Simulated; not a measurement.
# B2Tb5Ca6, PBE: a self-consistent calculation at fixed positions

Program: an electronic-structure code (development build), plane waves with its own PAW datasets. The cell is disordered. It was generated, and needn't be a real material.

## Input

Lengths are in Å, energies in eV and positions fractional. Keys for the starting density, mixing and convergence are left out.

```yaml
crystal:
  lattice:
    - [7.134366, 0.57623, -0.534916]
    - [0.882155, 6.892963, -0.11292]
    - [-0.444106, 0.874973, 5.992118]
  atoms:
    - { symbol: B, position: [0.81155, 0.841164, 0.200412] }
    - { symbol: B, position: [0.508113, 0.307589, 0.281649] }
    - { symbol: Tb, position: [0.191882, 0.627939, 0.894161] }
    - { symbol: Tb, position: [0.186736, 0.285919, 0.61637] }
    - { symbol: Tb, position: [0.561417, 0.31047, 0.896078] }
    - { symbol: Tb, position: [0.057956, 0.927421, 0.457369] }
    - { symbol: Ca, position: [0.378978, 0.603294, 0.405207] }
    - { symbol: Ca, position: [0.436809, 0.001073, 0.387834] }
    - { symbol: Ca, position: [0.522581, 0.791583, 0.022802] }
    - { symbol: Ca, position: [0.757318, 0.949053, 0.740321] }
    - { symbol: Tb, position: [0.822045, 0.443024, 0.26418] }
    - { symbol: Ca, position: [0.000851, 0.149035, 0.995257] }
    - { symbol: Ca, position: [0.828049, 0.532163, 0.726661] }
kpoints:
  mp_grid: { grid: [3, 3, 3], shift: [0.5, 0.0, 0.5] }
magnetization:
  spin_polarized: false
scf:
  occupations: { method: methfessel_paxton, width: 0.1259 }
  lower_state_search: "off"
hamiltonian:
  pseudopotentials: { kind: paw }
  xc: pbe
basis:
  ecutwfc: 420
```

## Result

- Free energy: -60891.5223 eV per cell, -4683.9633 eV per atom (its zero depends on the PAW datasets)
- Energy extrapolated to zero smearing: -60891.4925 eV per cell
- Valence electrons: 161
- k-points at the start of the run: 14
- Spin: not polarised

Electrons near each atom are the smooth valence density's integral over a sphere (radii in Å: B 1.15, Tb 1.40, Ca 1.40). The spheres may overlap, only waves up to 11 Å⁻¹ are summed, and the values aren't ionic charges.

| Atom | Electrons |
|---|---|
| B 1 | 2.50 |
| B 2 | 2.56 |
| Tb 3 | 17.10 |
| Tb 4 | 17.19 |
| Tb 5 | 17.21 |
| Tb 6 | 17.20 |
| Ca 7 | 8.83 |
| Ca 8 | 8.81 |
| Ca 9 | 8.86 |
| Ca 10 | 8.79 |
| Tb 11 | 17.11 |
| Ca 12 | 8.77 |
| Ca 13 | 8.87 |

Long-wave Fourier components of the smooth valence density, as its integral over the cell times exp(-iG·r), in electrons:

| h k l | d, Å | Re | Im |
|---|---|---|---|
| 1 0 0 | 6.927 | 8.82 | -5.12 |
| 0 1 0 | 6.723 | -13.1 | -7.76 |
| 0 0 1 | 5.949 | -1.63 | 11.0 |
| 1 1 0 | 5.485 | 10.9 | -1.53 |
| 1 0 -1 | 4.929 | -25.8 | 12.2 |
| 0 1 1 | 4.829 | -7.54 | -3.46 |
| 1 -1 0 | 4.356 | -0.94 | -5.73 |
| 1 0 1 | 4.187 | -5.01 | 16.1 |
| 0 1 -1 | 4.156 | -21.7 | 4.16 |
| 1 1 -1 | 4.047 | 36.2 | 17.0 |
| 1 1 1 | 4.018 | -15.7 | 2.57 |
| 1 -1 -1 | 3.907 | -7.72 | -1.19 |
| 2 0 0 | 3.464 | 0.11 | -9.41 |
| 2 1 0 | 3.409 | 18.5 | -14.6 |

This state isn't known to be the ground state.
